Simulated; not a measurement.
# Ca2I2H2, LDA: a self-consistent calculation at fixed positions

Program: an electronic-structure code (development build), plane waves with its own PAW datasets. The cell is a crystal's, with a point defect. It was generated, and needn't be a real material. It carries a charge of -2 e.

## Input

Lengths are in Å, energies in eV and positions fractional. Keys for the starting density, mixing and convergence are left out.

```yaml
crystal:
  lattice:
    - [3.984992, 4.9e-05, -0.000222]
    - [4.9e-05, 3.985636, 6.9e-05]
    - [-0.000488, 0.00015, 8.749956]
  atoms:
    - { symbol: Ca, position: [0.96375, 0.529059, 0.163017] }
    - { symbol: Ca, position: [0.555627, 0.004168, 0.822326] }
    - { symbol: I, position: [0.056297, 0.068087, 0.986572] }
    - { symbol: H, position: [0.439575, 0.475181, 0.995851] }
    - { symbol: H, position: [0.995312, 0.520842, 0.673508] }
    - { symbol: I, position: [0.529729, 0.999579, 0.339428] }
kpoints:
  mp_grid: { grid: [5, 5, 2], shift: [0.5, 0.5, 0.0] }
magnetization:
  spin_polarized: false
scf:
  occupations: { method: gaussian, width: 0.0864 }
  lower_state_search: "off"
hamiltonian:
  pseudopotentials: { kind: paw }
  xc: lda
total_charge: -2
basis:
  ecutwfc: 420
```

## Result

- Free energy: -18271.1728 eV per cell, -3045.1955 eV per atom (its zero depends on the PAW datasets)
- Energy extrapolated to zero smearing: -18271.1655 eV per cell
- Valence electrons: 58
- k-points at the start of the run: 26
- Spin: not polarised

Electrons near each atom are the smooth valence density's integral over a sphere (radii in Å: Ca 1.40, I 1.40, H 0.66). The spheres may overlap, only waves up to 11 Å⁻¹ are summed, and the values aren't ionic charges.

| Atom | Electrons |
|---|---|
| Ca 1 | 9.13 |
| Ca 2 | 9.07 |
| I 3 | 15.77 |
| H 4 | 0.63 |
| H 5 | 0.54 |
| I 6 | 15.30 |

Long-wave Fourier components of the smooth valence density, as the integral over the cell of the density times exp(-iG·r), in electrons:

| h k l | d, Å | Re | Im |
|---|---|---|---|
| 0 0 1 | 8.750 | 16.7 | -10.7 |
| 0 0 2 | 4.375 | -0.21 | 12.5 |
| 0 1 0 | 3.986 | 22.0 | -4.00 |
| 1 0 0 | 3.985 | -0.10 | 1.74 |
| 0 1 1 | 3.627 | 5.03 | -2.92 |
| 0 1 -1 | 3.627 | 2.01 | -6.02 |
| 1 0 -1 | 3.627 | 15.1 | -4.16 |
| 1 0 1 | 3.626 | 17.9 | -3.24 |
| 0 1 2 | 2.946 | 5.19 | 15.8 |
| 0 1 -2 | 2.946 | 1.66 | -25.1 |
| 1 0 -2 | 2.946 | 14.6 | 10.8 |
| 1 0 2 | 2.946 | 11.6 | -23.2 |
| 0 0 3 | 2.917 | 9.75 | -0.19 |
| 1 1 0 | 2.818 | -13.0 | -2.96 |

This state isn't known to be the ground state.
